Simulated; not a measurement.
# Rh3ErB, a composed functional: a self-consistent calculation at fixed positions

Program: an electronic-structure code (development build), plane waves with its own PAW datasets. The cell is a known structure type with other elements put in, then strained and with its atoms displaced. It was generated, and needn't be a real material.

## Input

Lengths are in Å, energies in eV and positions fractional. Keys for the starting density, mixing and convergence are left out.

```yaml
crystal:
  lattice:
    - [4.244561, 0.003437, 0.014453]
    - [0.003437, 4.242023, -0.026613]
    - [0.014453, -0.026613, 4.241563]
  atoms:
    - { symbol: Rh, position: [0.018658, 0.491191, 0.534925] }
    - { symbol: Rh, position: [0.485566, 0.94331, 0.468973] }
    - { symbol: Rh, position: [0.527581, 0.534511, 0.9532] }
    - { symbol: Er, position: [0.002024, 0.003615, 0.96059] }
    - { symbol: B, position: [0.485189, 0.473095, 0.4726] }
kpoints:
  mp_grid: { grid: [4, 4, 4], shift: [0.5, 0.5, 0.5] }
magnetization:
  spin_polarized: false
scf:
  occupations: { method: fermi_dirac }
  lower_state_search: standard
hamiltonian:
  pseudopotentials: { kind: paw }
  xc: { exchange: r2scan, correlation: pbesol }
basis:
  ecutwfc: 500
```

## Result

- Free energy: -31537.2905 eV per cell, -6307.4581 eV per atom (its zero depends on the PAW datasets)
- Energy extrapolated to zero smearing: -31537.0535 eV per cell
- Valence electrons: 76
- k-points at the start of the run: 32
- Spin: not polarised

Electrons near each atom are the smooth valence density's integral over a sphere (radii in Å: Rh 1.40, Er 1.40, B 1.15). The spheres may overlap, only waves up to 11 Å⁻¹ are summed, and the values aren't ionic charges.

| Atom | Electrons |
|---|---|
| Rh 1 | 16.50 |
| Rh 2 | 16.49 |
| Rh 3 | 16.48 |
| Er 4 | 20.04 |
| B 5 | 3.36 |

Long-wave Fourier components of the smooth valence density, as its integral over the cell times exp(-iG·r), in electrons:

| h k l | d, Å | Re | Im |
|---|---|---|---|
| 1 0 0 | 4.245 | 2.16 | -0.90 |
| 0 1 0 | 4.242 | 1.50 | 6.10 |
| 0 0 1 | 4.241 | 1.49 | 8.16 |
| 0 1 -1 | 3.018 | 5.69 | 2.58 |
| 1 0 1 | 3.010 | 4.88 | 9.09 |
| 1 1 0 | 3.003 | 5.30 | -8.23 |
| 1 -1 0 | 2.998 | 5.62 | 5.22 |
| 1 0 -1 | 2.990 | 5.73 | -1.18 |
| 0 1 1 | 2.981 | 6.10 | -4.52 |
| 1 -1 1 | 2.464 | 36.5 | 1.98 |
| 1 1 -1 | 2.455 | 35.1 | -5.55 |
| 1 1 1 | 2.446 | 35.4 | 4.22 |
| 1 -1 -1 | 2.432 | 36.0 | -8.38 |
| 2 0 0 | 2.122 | 32.6 | -3.04 |

This state isn't known to be the ground state.
